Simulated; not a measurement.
# F8Br2Rb2, r2SCAN: a self-consistent calculation at fixed positions

Program: an electronic-structure code (development build), plane waves with its own PAW datasets. The cell is a crystal's, with a point defect. It was generated, and needn't be a real material.

## Input

Lengths are in Å, energies in eV and positions fractional. Keys for the starting density, mixing and convergence are left out.

```yaml
crystal:
  lattice:
    - [-0.003922, 6.389488, -0.026721]
    - [6.412367, -0.003922, 0.009078]
    - [3.195961, 3.217102, -5.813306]
  atoms:
    - { symbol: F, position: [0.48752, 0.995908, 0.999299] }
    - { symbol: Br, position: [0.005276, 0.507593, 0.996408] }
    - { symbol: Rb, position: [0.251118, 0.253062, 0.499538] }
    - { symbol: Rb, position: [0.742071, 0.726739, 0.535783] }
    - { symbol: Br, position: [0.784525, 0.273305, 0.752792] }
    - { symbol: F, position: [0.25772, 0.458744, 0.779753] }
    - { symbol: F, position: [0.488244, 0.987376, 0.736285] }
    - { symbol: F, position: [0.963808, 0.778082, 0.753062] }
    - { symbol: F, position: [0.740365, 0.524328, 0.248793] }
    - { symbol: F, position: [0.235808, 0.733742, 0.222095] }
    - { symbol: F, position: [0.021672, 0.243912, 0.245683] }
    - { symbol: F, position: [0.564578, 0.063739, 0.199655] }
kpoints:
  mp_grid: { grid: [3, 3, 3], shift: [0.5, 0.0, 0.5] }
magnetization:
  spin_polarized: false
scf:
  occupations: { method: fermi_dirac }
  lower_state_search: "off"
hamiltonian:
  pseudopotentials: { kind: paw }
  xc: r2scan
basis:
  ecutwfc: 500
```

## Result

- Free energy: -18609.2916 eV per cell, -1550.7743 eV per atom (its zero depends on the PAW datasets)
- Energy extrapolated to zero smearing: -18609.1681 eV per cell
- Valence electrons: 88
- k-points at the start of the run: 14
- Spin: not polarised

Electrons near each atom are the smooth valence density's integral over a sphere (radii in Å: F 0.96, Br 1.40, Rb 1.40). The spheres may overlap, only waves up to 11 Å⁻¹ are summed, and the values aren't ionic charges.

| Atom | Electrons |
|---|---|
| F 1 | 6.41 |
| Br 2 | 6.42 |
| Rb 3 | 7.50 |
| Rb 4 | 7.52 |
| Br 5 | 5.97 |
| F 6 | 6.70 |
| F 7 | 6.52 |
| F 8 | 6.66 |
| F 9 | 6.67 |
| F 10 | 6.53 |
| F 11 | 6.65 |
| F 12 | 6.50 |

Long-wave Fourier components of the smooth valence density, as its integral over the cell times exp(-iG·r), in electrons:

| h k l | d, Å | Re | Im |
|---|---|---|---|
| 0 0 1 | 5.804 | 2.10 | 0.68 |
| 0 1 0 | 5.620 | 0.07 | -1.10 |
| 1 0 1 | 5.617 | -1.58 | -2.10 |
| 0 1 1 | 5.606 | -0.67 | 2.08 |
| 1 0 0 | 5.578 | -0.49 | 0.64 |
| 1 -1 0 | 4.529 | -14.9 | -0.24 |
| 1 1 1 | 4.523 | -14.8 | -2.36 |
| 1 -1 1 | 3.584 | -21.1 | 5.92 |
| 1 1 2 | 3.575 | -16.0 | 0.13 |
| 1 1 0 | 3.561 | -22.1 | 1.80 |
| 1 -1 -1 | 3.557 | -20.8 | -3.64 |
| 1 0 2 | 3.322 | -1.28 | 2.80 |
| 0 1 -1 | 3.317 | 6.97 | -1.21 |
| 0 1 2 | 3.309 | 5.37 | -6.10 |

This state isn't known to be the ground state.
